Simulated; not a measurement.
# Pt2F12Zn2, a composed functional: a self-consistent calculation at fixed positions

Program: an electronic-structure code (development build), plane waves with its own PAW datasets. The cell is a slab in vacuum. It was generated, and needn't be a real material.

## Input

Lengths are in Å, energies in eV and positions fractional. Keys for the starting density, mixing and convergence are left out.

```yaml
crystal:
  lattice:
    - [5.01045, 0.0, 0.0]
    - [2.452591, -4.317831, 0.0]
    - [0.0, 0.0, 25.13971268]
  atoms:
    - { symbol: Pt, position: [0.006901, 0.960897, 0.33811047] }
    - { symbol: Pt, position: [0.616169, 0.600087, 0.51446995] }
    - { symbol: F, position: [0.310192, 0.938669, 0.46518903] }
    - { symbol: F, position: [0.993567, 0.646688, 0.65530518] }
    - { symbol: F, position: [0.910459, 0.644022, 0.46577099] }
    - { symbol: F, position: [0.527322, 0.289532, 0.66188953] }
    - { symbol: F, position: [0.572947, 0.368953, 0.4675778] }
    - { symbol: F, position: [0.188796, 0.070651, 0.64646167] }
    - { symbol: F, position: [0.229435, 0.599261, 0.38197953] }
    - { symbol: F, position: [0.79502, 0.349786, 0.56135008] }
    - { symbol: F, position: [0.64588, 0.002569, 0.37920536] }
    - { symbol: F, position: [0.318659, 0.689964, 0.55351083] }
    - { symbol: F, position: [0.077897, 0.161406, 0.37171804] }
    - { symbol: F, position: [0.630771, 0.960577, 0.57389219] }
    - { symbol: Zn, position: [0.284467, 0.308646, 0.4276906] }
    - { symbol: Zn, position: [0.865598, 0.047265, 0.60540454] }
kpoints:
  mp_grid: { grid: [4, 4, 1], shift: [0.0, 0.5, 0.0] }
magnetization:
  spin_polarized: false
scf:
  occupations: { method: fermi_dirac }
  lower_state_search: "off"
hamiltonian:
  pseudopotentials: { kind: paw }
  xc: { exchange: { pbe: 0.62, slater: 0.38 }, correlation: pbesol }
efield:
  axis: 3
  dipole_correction: true
  amplitude: 0.204
basis:
  ecutwfc: 420
```

## Result

- Free energy: -40945.7782 eV per cell, -2559.1111 eV per atom (its zero depends on the PAW datasets)
- Energy extrapolated to zero smearing: -40945.5709 eV per cell
- Valence electrons: 144
- k-points at the start of the run: 8
- Spin: not polarised

Electrons near each atom are the smooth valence density's integral over a sphere (radii in Å: Pt 1.40, F 0.96, Zn 1.40). The spheres may overlap, only waves up to 11 Å⁻¹ are summed, and the values aren't ionic charges.

| Atom | Electrons |
|---|---|
| Pt 1 | 18.83 |
| Pt 2 | 19.37 |
| F 3 | 6.70 |
| F 4 | 6.39 |
| F 5 | 6.70 |
| F 6 | 6.41 |
| F 7 | 6.90 |
| F 8 | 6.46 |
| F 9 | 6.82 |
| F 10 | 7.13 |
| F 11 | 6.69 |
| F 12 | 6.97 |
| F 13 | 7.41 |
| F 14 | 6.76 |
| Zn 15 | 12.16 |
| Zn 16 | 12.80 |

Long-wave Fourier components of the smooth valence density, as its integral over the cell times exp(-iG·r), in electrons:

| h k l | d, Å | Re | Im |
|---|---|---|---|
| 0 0 1 | 25.140 | -114 | -5.03 |
| 0 0 2 | 12.570 | 45.7 | 5.66 |
| 0 0 3 | 8.380 | 12.3 | -1.92 |
| 0 0 4 | 6.285 | -28.1 | -2.48 |
| 0 0 5 | 5.028 | 8.02 | 4.31 |
| 1 0 0 | 4.357 | 4.98 | 2.68 |
| 0 1 0 | 4.318 | 10.9 | -0.96 |
| 1 1 0 | 4.311 | 19.0 | 4.80 |
| 1 0 1 | 4.293 | -8.06 | -13.8 |
| 1 0 -1 | 4.293 | 15.3 | 4.66 |
| 0 1 1 | 4.255 | 0.00 | -8.38 |
| 0 1 -1 | 4.255 | -3.06 | 6.09 |
| 1 1 1 | 4.249 | -10.6 | -1.43 |
| 1 1 -1 | 4.249 | -14.0 | 3.78 |

This state isn't known to be the ground state.
